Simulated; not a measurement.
# K6S6O4, PBE: a self-consistent calculation at fixed positions

Program: an electronic-structure code (development build), plane waves with its own PAW datasets. The cell is a known structure type with other elements put in, then strained and with its atoms displaced. It was generated, and needn't be a real material.

## Input

Lengths are in Å, energies in eV and positions fractional. Keys for the starting density, mixing and convergence are left out.

```yaml
crystal:
  lattice:
    - [0.003617, 4.021471, 0.021149]
    - [4.028821, 0.003617, -0.009799]
    - [2.067206, 1.902501, -20.837677]
  atoms:
    - { symbol: K, position: [0.086937, 0.060081, 0.884623] }
    - { symbol: K, position: [0.975961, 0.951584, 0.115643] }
    - { symbol: K, position: [0.197518, 0.2018, 0.583317] }
    - { symbol: K, position: [0.817211, 0.752072, 0.423563] }
    - { symbol: K, position: [0.372372, 0.39082, 0.238862] }
    - { symbol: K, position: [0.608081, 0.618914, 0.759714] }
    - { symbol: S, position: [0.13854, 0.137509, 0.705503] }
    - { symbol: S, position: [0.857768, 0.861091, 0.291384] }
    - { symbol: S, position: [0.284815, 0.282036, 0.425591] }
    - { symbol: S, position: [0.739064, 0.738443, 0.578413] }
    - { symbol: S, position: [0.510096, 0.493292, 0.042927] }
    - { symbol: S, position: [0.504956, 0.500035, 0.963137] }
    - { symbol: O, position: [0.635131, 0.136629, 0.824864] }
    - { symbol: O, position: [0.060233, 0.595989, 0.823777] }
    - { symbol: O, position: [0.419478, 0.945406, 0.165381] }
    - { symbol: O, position: [0.947492, 0.422349, 0.176229] }
kpoints:
  mp_grid: { grid: [5, 5, 1], shift: [0.0, 0.0, 0.0] }
magnetization:
  spin_polarized: false
scf:
  occupations: { method: fermi_dirac }
  lower_state_search: "off"
hamiltonian:
  pseudopotentials: { kind: paw }
  xc: pbe
basis:
  ecutwfc: 420
```

## Result

- Free energy: -16892.5086 eV per cell, -1055.7818 eV per atom (its zero depends on the PAW datasets)
- Energy extrapolated to zero smearing: -16891.9967 eV per cell
- Valence electrons: 114
- k-points at the start of the run: 13
- Spin: not polarised

Electrons near each atom are the smooth valence density's integral over a sphere (radii in Å: K 1.40, S 1.32, O 0.95). The spheres may overlap, only waves up to 11 Å⁻¹ are summed, and the values aren't ionic charges.

| Atom | Electrons |
|---|---|
| K 1 | 8.06 |
| K 2 | 8.16 |
| K 3 | 8.05 |
| K 4 | 8.01 |
| K 5 | 8.05 |
| K 6 | 8.07 |
| S 7 | 4.93 |
| S 8 | 4.90 |
| S 9 | 5.07 |
| S 10 | 5.08 |
| S 11 | 5.87 |
| S 12 | 5.89 |
| O 13 | 5.34 |
| O 14 | 5.34 |
| O 15 | 5.36 |
| O 16 | 5.34 |

Long-wave Fourier components of the smooth valence density, as its integral over the cell times exp(-iG·r), in electrons:

| h k l | d, Å | Re | Im |
|---|---|---|---|
| 0 0 1 | 20.842 | 7.72 | 0.39 |
| 0 0 2 | 10.421 | -12.7 | -1.67 |
| 0 0 3 | 6.947 | -22.4 | -1.17 |
| 0 0 4 | 5.211 | -7.95 | 0.23 |
| 0 0 5 | 4.168 | 17.3 | -0.98 |
| 0 1 1 | 4.012 | 1.59 | -1.01 |
| 0 1 0 | 4.008 | 0.09 | -1.56 |
| 1 0 0 | 4.007 | 4.84 | -1.49 |
| 1 0 1 | 3.999 | -3.32 | -1.05 |
| 0 1 2 | 3.874 | -1.96 | -2.02 |
| 1 0 -1 | 3.874 | -2.36 | -0.94 |
| 0 1 -1 | 3.864 | -3.27 | -1.92 |
| 1 0 2 | 3.852 | -5.32 | 0.06 |
| 1 0 -2 | 3.637 | 6.39 | -0.58 |

This state isn't known to be the ground state.
